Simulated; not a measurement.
# Os2Li3Pd2, a composed functional: a self-consistent calculation at fixed positions

Program: an electronic-structure code (development build), plane waves with its own PAW datasets. The cell is a crystal's, with a point defect. It was generated, and needn't be a real material.

## Input

Lengths are in Å, energies in eV and positions fractional. Keys for the starting density, mixing and convergence are left out.

```yaml
crystal:
  lattice:
    - [-3.030858, -0.004825, 3.041063]
    - [2.981951, 0.033319, 2.992156]
    - [0.038144, 6.003457, 0.028494]
  atoms:
    - { symbol: Os, position: [0.992758, 0.998429, 0.997294] }
    - { symbol: Os, position: [0.501645, 0.501735, 0.497143] }
    - { symbol: Li, position: [0.999627, 0.989997, 0.498193] }
    - { symbol: Li, position: [0.49553, 0.494409, 0.995796] }
    - { symbol: Li, position: [0.50627, 0.006896, 0.755003] }
    - { symbol: Pd, position: [0.000352, 0.505903, 0.756288] }
    - { symbol: Pd, position: [0.490845, 0.989916, 0.250321] }
kpoints:
  mp_grid: { grid: [4, 4, 3], shift: [0.5, 0.0, 0.0] }
magnetization:
  spin_polarized: false
scf:
  occupations: { method: fermi_dirac }
  lower_state_search: "off"
hamiltonian:
  pseudopotentials: { kind: paw }
  xc:
    exchange: { pbe: { weight: 1.0, kappa: 1.211, mu: 0.1536 } }
    correlation: pbe
basis:
  ecutwfc: 420
```

## Result

- Free energy: -37032.3802 eV per cell, -5290.3400 eV per atom (its zero depends on the PAW datasets)
- Energy extrapolated to zero smearing: -37032.1843 eV per cell
- Valence electrons: 77
- k-points at the start of the run: 24
- Spin: not polarised

Electrons near each atom are the smooth valence density's integral over a sphere (radii in Å: Os 1.40, Li 1.40, Pd 1.40). The spheres may overlap, only waves up to 11 Å⁻¹ are summed, and the values aren't ionic charges.

| Atom | Electrons |
|---|---|
| Os 1 | 14.63 |
| Os 2 | 14.60 |
| Li 3 | 3.00 |
| Li 4 | 3.04 |
| Li 5 | 3.18 |
| Pd 6 | 17.43 |
| Pd 7 | 17.43 |

Long-wave Fourier components of the smooth valence density, as its integral over the cell times exp(-iG·r), in electrons:

| h k l | d, Å | Re | Im |
|---|---|---|---|
| 0 0 1 | 6.003 | 0.68 | 2.58 |
| 1 0 0 | 4.293 | -2.25 | -0.16 |
| 0 1 0 | 4.224 | 2.22 | 1.65 |
| 1 0 -1 | 3.496 | 17.9 | -23.6 |
| 1 0 1 | 3.488 | 16.3 | 24.2 |
| 0 1 1 | 3.480 | 16.6 | -23.5 |
| 0 1 -1 | 3.429 | 15.5 | 22.9 |
| 1 1 0 | 3.016 | -3.14 | -0.24 |
| 1 -1 0 | 3.006 | -3.23 | -0.14 |
| 0 0 2 | 3.001 | -3.19 | 1.88 |
| 1 1 1 | 2.706 | -2.31 | -1.07 |
| 1 -1 -1 | 2.702 | -0.88 | 2.00 |
| 1 1 -1 | 2.685 | 1.38 | 2.33 |
| 1 -1 1 | 2.674 | -0.02 | -1.27 |

This state isn't known to be the ground state.
